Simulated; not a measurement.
# Sn2Li2Pr2, PBE: a self-consistent calculation at fixed positions

Program: an electronic-structure code (development build), plane waves with its own PAW datasets. The cell is a known structure type with other elements put in, at an estimated volume. It was generated, and needn't be a real material.

## Input

Lengths are in Å, energies in eV and positions fractional. Keys for the starting density, mixing and convergence are left out.

```yaml
crystal:
  lattice:
    - [0.0, 3.47863264, 3.47863264]
    - [6.95726529, 0.0, 6.95726529]
    - [3.47863264, 3.47863264, 0.0]
  atoms:
    - { symbol: Sn, position: [0.0, 0.0, 0.0] }
    - { symbol: Sn, position: [0.0, 0.5, 0.0] }
    - { symbol: Li, position: [0.25, 0.125, 0.25] }
    - { symbol: Li, position: [0.25, 0.625, 0.25] }
    - { symbol: Pr, position: [0.5, 0.25, 0.5], spin: 2.0 }
    - { symbol: Pr, position: [0.5, 0.75, 0.5], spin: -2.0 }
kpoints:
  mp_grid: { grid: [5, 3, 5], shift: [0.5, 0.0, 0.5] }
magnetization:
  spin_polarized: true
scf:
  occupations: { method: fermi_dirac }
hamiltonian:
  pseudopotentials: { kind: paw }
  xc: pbe
basis:
  ecutwfc: 420
```

## Result

- Free energy: -26329.6130 eV per cell, -4388.2688 eV per atom (its zero depends on the PAW datasets)
- Energy extrapolated to zero smearing: -26329.4245 eV per cell
- Valence electrons: 60
- k-points at the start of the run: 24
- Spin: collinear
- Total spin moment of the cell: about 0.0 μB

Electrons near each atom are the smooth valence density's integral over a sphere (radii in Å: Sn 1.40, Li 1.40, Pr 1.40). The spheres may overlap, only waves up to 11 Å⁻¹ are summed, and the values aren't ionic charges. The spin moments are the program's own, from other spheres that don't overlap.

| Atom | Electrons | Spin moment, μB |
|---|---|---|
| Sn 1 | 12.26 | 0.00 |
| Sn 2 | 12.26 | 0.00 |
| Li 3 | 2.80 | 0.02 |
| Li 4 | 2.80 | -0.02 |
| Pr 5 | 10.36 | 2.23 |
| Pr 6 | 10.36 | -2.23 |

Long-wave Fourier components of the smooth valence density, as the integral over the cell of the density times exp(-iG·r), in electrons:

| h k l | d, Å | Re | Im |
|---|---|---|---|
| 0 2 0 | 4.017 | 4.77 | -4.31 |
| 0 0 1 | 4.017 | 4.78 | -4.31 |
| 1 2 1 | 4.017 | 4.78 | 4.31 |
| 1 0 0 | 4.017 | 4.78 | -4.31 |
| 0 2 1 | 3.479 | 27.8 | 0.00 |
| 1 0 1 | 3.479 | 27.8 | 0.00 |
| 1 2 0 | 3.479 | 27.8 | 0.00 |
| 0 2 -1 | 2.460 | 24.8 | 0.00 |
| 1 4 1 | 2.460 | 24.8 | 0.00 |
| 1 -2 0 | 2.460 | 24.8 | 0.00 |
| 1 2 2 | 2.460 | 24.8 | 0.00 |
| 1 0 -1 | 2.460 | 24.8 | 0.00 |
| 2 2 1 | 2.460 | 24.8 | 0.00 |
| 0 4 1 | 2.098 | 5.13 | 2.95 |

This state isn't known to be the ground state. An open f shell has many self-consistent states, and a run often ends in a higher one.
